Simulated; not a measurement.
# NaTiSe2, LDA with spin-orbit coupling: a self-consistent calculation at fixed positions

Program: an electronic-structure code (development build), plane waves with its own PAW datasets. The cell is a known structure type with other elements put in, at an estimated volume. It was generated, and needn't be a real material.

## Input

Lengths are in Å, energies in eV and positions fractional. Keys for the starting density, mixing and convergence are left out.

```yaml
crystal:
  lattice:
    - [1.88209383, 3.25987589, 0.0]
    - [-1.88209383, 3.25987589, 0.0]
    - [0.0, -2.17325059, 6.80330362]
  atoms:
    - { symbol: Na, position: [0.5, 0.5, 0.5] }
    - { symbol: Ti, position: [0.0, 0.0, 0.0], spin: 1, spin_axis: [0.05799, 0.97914, -0.19472] }
    - { symbol: Se, position: [0.2655, 0.2655, 0.7965] }
    - { symbol: Se, position: [0.7345, 0.7345, 0.2035] }
kpoints:
  mp_grid: { grid: [6, 6, 3], shift: [0.5, 0.5, 0.0] }
magnetization:
  noncollinear: true
  spin_orbit: true
scf:
  occupations: { method: fermi_dirac }
hamiltonian:
  pseudopotentials: { kind: paw_fr }
  xc: lda
basis:
  ecutwfc: 420
```

## Result

- Free energy: -14688.6031 eV per cell, -3672.1508 eV per atom (its zero depends on the PAW datasets)
- Energy extrapolated to zero smearing: -14688.5561 eV per cell
- Valence electrons: 53
- k-points at the start of the run: 54
- Spin: spinor wavefunctions
- Total spin moment of the cell: about (0.0, 0.6, -0.1) μB

Electrons near each atom are the smooth valence density's integral over a sphere (radii in Å: Na 1.40, Ti 1.40, Se 1.40). The spheres may overlap, only waves up to 11 Å⁻¹ are summed, and the values aren't ionic charges. The spin moments are the program's own, under a smooth weight round each atom that overlaps its neighbours', so an atom can show some of a neighbour's spin and they needn't add up to the total.

| Atom | Electrons | Spin moment (x, y, z), μB |
|---|---|---|
| Na 1 | 8.33 | 0.00, 0.00, 0.00 |
| Ti 2 | 10.97 | 0.02, 0.41, -0.08 |
| Se 3 | 15.19 | 0.00, 0.01, 0.00 |
| Se 4 | 15.19 | 0.00, 0.01, 0.00 |

Long-wave Fourier components of the smooth valence density, as its integral over the cell times exp(-iG·r), in electrons:

| h k l | d, Å | Re | Im |
|---|---|---|---|
| 0 0 1 | 6.803 | 10.9 | 0.00 |
| 0 0 2 | 3.402 | -4.81 | 0.00 |
| 0 1 0 | 3.219 | -1.37 | 0.00 |
| 1 0 0 | 3.219 | -1.37 | 0.00 |
| 1 1 -1 | 3.219 | -1.37 | 0.00 |
| 0 1 -1 | 3.105 | -7.72 | 0.00 |
| 1 0 -1 | 3.105 | -7.72 | 0.00 |
| 1 1 0 | 3.105 | -7.73 | 0.00 |
| 0 1 1 | 2.747 | 32.1 | 0.00 |
| 1 0 1 | 2.747 | 32.1 | 0.00 |
| 1 1 -2 | 2.747 | 32.1 | 0.00 |
| 0 1 -2 | 2.547 | -8.94 | 0.00 |
| 1 0 -2 | 2.547 | -8.94 | 0.00 |
| 1 1 1 | 2.547 | -8.95 | 0.00 |

This state isn't known to be the ground state.
